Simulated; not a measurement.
# LaBAl2Ru2, PBE: a self-consistent calculation at fixed positions

Program: an electronic-structure code (development build), plane waves with its own PAW datasets. The cell is strained, with displaced atoms. It was generated, and needn't be a real material.

## Input

Lengths are in Å, energies in eV and positions fractional. Keys for the starting density, mixing and convergence are left out.

```yaml
crystal:
  lattice:
    - [4.229657, -0.043107, -0.032019]
    - [-0.043107, 4.048122, -0.078803]
    - [-0.043051, -0.105956, 5.915777]
  atoms:
    - { symbol: La, position: [0.002365, 0.005423, 0.507021] }
    - { symbol: B, position: [0.001936, 0.015261, 0.016984] }
    - { symbol: Al, position: [0.508195, 0.500956, 0.255922] }
    - { symbol: Al, position: [0.509214, 0.483028, 0.741561] }
    - { symbol: Ru, position: [0.001759, 0.499529, 0.009204] }
    - { symbol: Ru, position: [0.511363, 0.000678, 0.006221] }
kpoints:
  mp_grid: { grid: [4, 5, 3], shift: [0.0, 0.0, 0.0] }
magnetization:
  spin_polarized: false
scf:
  occupations: { method: tetrahedron }
  lower_state_search: "off"
hamiltonian:
  pseudopotentials: { kind: paw }
  xc: pbe
basis:
  ecutwfc: 420
```

## Result

- Free energy: -19241.7336 eV per cell, -3206.9556 eV per atom (its zero depends on the PAW datasets)
- Valence electrons: 52
- k-points at the start of the run: 31
- Spin: not polarised

Electrons near each atom are the smooth valence density's integral over a sphere (radii in Å: La 1.40, B 1.15, Al 1.40, Ru 1.40). The spheres may overlap, only waves up to 11 Å⁻¹ are summed, and the values aren't ionic charges.

| Atom | Electrons |
|---|---|
| La 1 | 8.22 |
| B 2 | 3.26 |
| Al 3 | 2.40 |
| Al 4 | 2.31 |
| Ru 5 | 15.55 |
| Ru 6 | 15.48 |

Long-wave Fourier components of the smooth valence density, as its integral over the cell times exp(-iG·r), in electrons:

| h k l | d, Å | Re | Im |
|---|---|---|---|
| 0 0 1 | 5.912 | 22.0 | -1.26 |
| 1 0 0 | 4.229 | 5.68 | 0.78 |
| 0 1 0 | 4.045 | 5.50 | -0.63 |
| 1 0 -1 | 3.465 | -3.26 | 0.87 |
| 1 0 1 | 3.414 | -3.14 | 0.55 |
| 0 1 -1 | 3.399 | -3.25 | -0.33 |
| 0 1 1 | 3.282 | -2.93 | 0.18 |
| 0 0 2 | 2.956 | 23.0 | -2.48 |
| 1 -1 0 | 2.955 | -12.9 | 0.86 |
| 1 1 0 | 2.893 | -12.8 | 0.46 |
| 1 -1 1 | 2.661 | -19.1 | 1.60 |
| 1 1 -1 | 2.638 | -18.9 | -0.11 |
| 1 -1 -1 | 2.626 | -18.9 | -0.10 |
| 1 1 1 | 2.561 | -18.2 | 1.52 |

This state isn't known to be the ground state.
